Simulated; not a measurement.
# RbRh2As2, a composed functional: a self-consistent calculation at fixed positions

Program: an electronic-structure code (development build), plane waves with its own PAW datasets. The cell is a known structure type with other elements put in, then strained and with its atoms displaced. It was generated, and needn't be a real material.

## Input

Lengths are in Å, energies in eV and positions fractional. Keys for the starting density, mixing and convergence are left out.

```yaml
crystal:
  lattice:
    - [0.060344, 3.938061, -0.046385]
    - [3.91041, 0.060344, -0.075438]
    - [2.111489, 2.076746, -6.918605]
  atoms:
    - { symbol: Rb, position: [0.064013, 0.045273, 0.973677] }
    - { symbol: Rh, position: [0.704121, 0.287611, 0.527852] }
    - { symbol: Rh, position: [0.282277, 0.757409, 0.461155] }
    - { symbol: As, position: [0.42167, 0.418098, 0.304743] }
    - { symbol: As, position: [0.561142, 0.679789, 0.757887] }
kpoints:
  mp_grid: { grid: [5, 5, 3], shift: [0.5, 0.0, 0.5] }
magnetization:
  spin_polarized: false
scf:
  occupations: { method: fermi_dirac, width: 0.0411 }
  lower_state_search: "off"
hamiltonian:
  pseudopotentials: { kind: paw }
  xc: { exchange: r2scan, correlation: pbe }
basis:
  ecutwfc: 500
```

## Result

- Free energy: -25834.9015 eV per cell, -5166.9803 eV per atom (its zero depends on the PAW datasets)
- Energy extrapolated to zero smearing: -25834.8936 eV per cell
- Valence electrons: 73
- k-points at the start of the run: 38
- Spin: not polarised

Electrons near each atom are the smooth valence density's integral over a sphere (radii in Å: Rb 1.40, Rh 1.40, As 1.40). The spheres may overlap, only waves up to 11 Å⁻¹ are summed, and the values aren't ionic charges.

| Atom | Electrons |
|---|---|
| Rb 1 | 7.58 |
| Rh 2 | 16.54 |
| Rh 3 | 16.78 |
| As 4 | 15.14 |
| As 5 | 14.16 |

Long-wave Fourier components of the smooth valence density, as its integral over the cell times exp(-iG·r), in electrons:

| h k l | d, Å | Re | Im |
|---|---|---|---|
| 0 0 1 | 6.853 | -26.8 | 1.01 |
| 1 0 1 | 3.805 | -0.39 | -0.28 |
| 0 1 1 | 3.795 | 0.31 | 5.42 |
| 1 0 0 | 3.761 | -21.9 | -3.47 |
| 0 1 0 | 3.721 | -12.1 | 3.58 |
| 0 0 2 | 3.426 | 6.75 | 11.1 |
| 0 1 2 | 3.025 | 6.78 | -10.3 |
| 1 0 2 | 3.015 | 26.6 | -6.53 |
| 1 0 -1 | 2.950 | 23.3 | 0.62 |
| 0 1 -1 | 2.916 | 17.4 | -3.08 |
| 1 1 1 | 2.816 | -1.33 | -8.20 |
| 1 -1 0 | 2.732 | 1.74 | 2.42 |
| 1 1 2 | 2.644 | 13.3 | 4.64 |
| 1 1 0 | 2.566 | 26.2 | -5.19 |

This state isn't known to be the ground state.
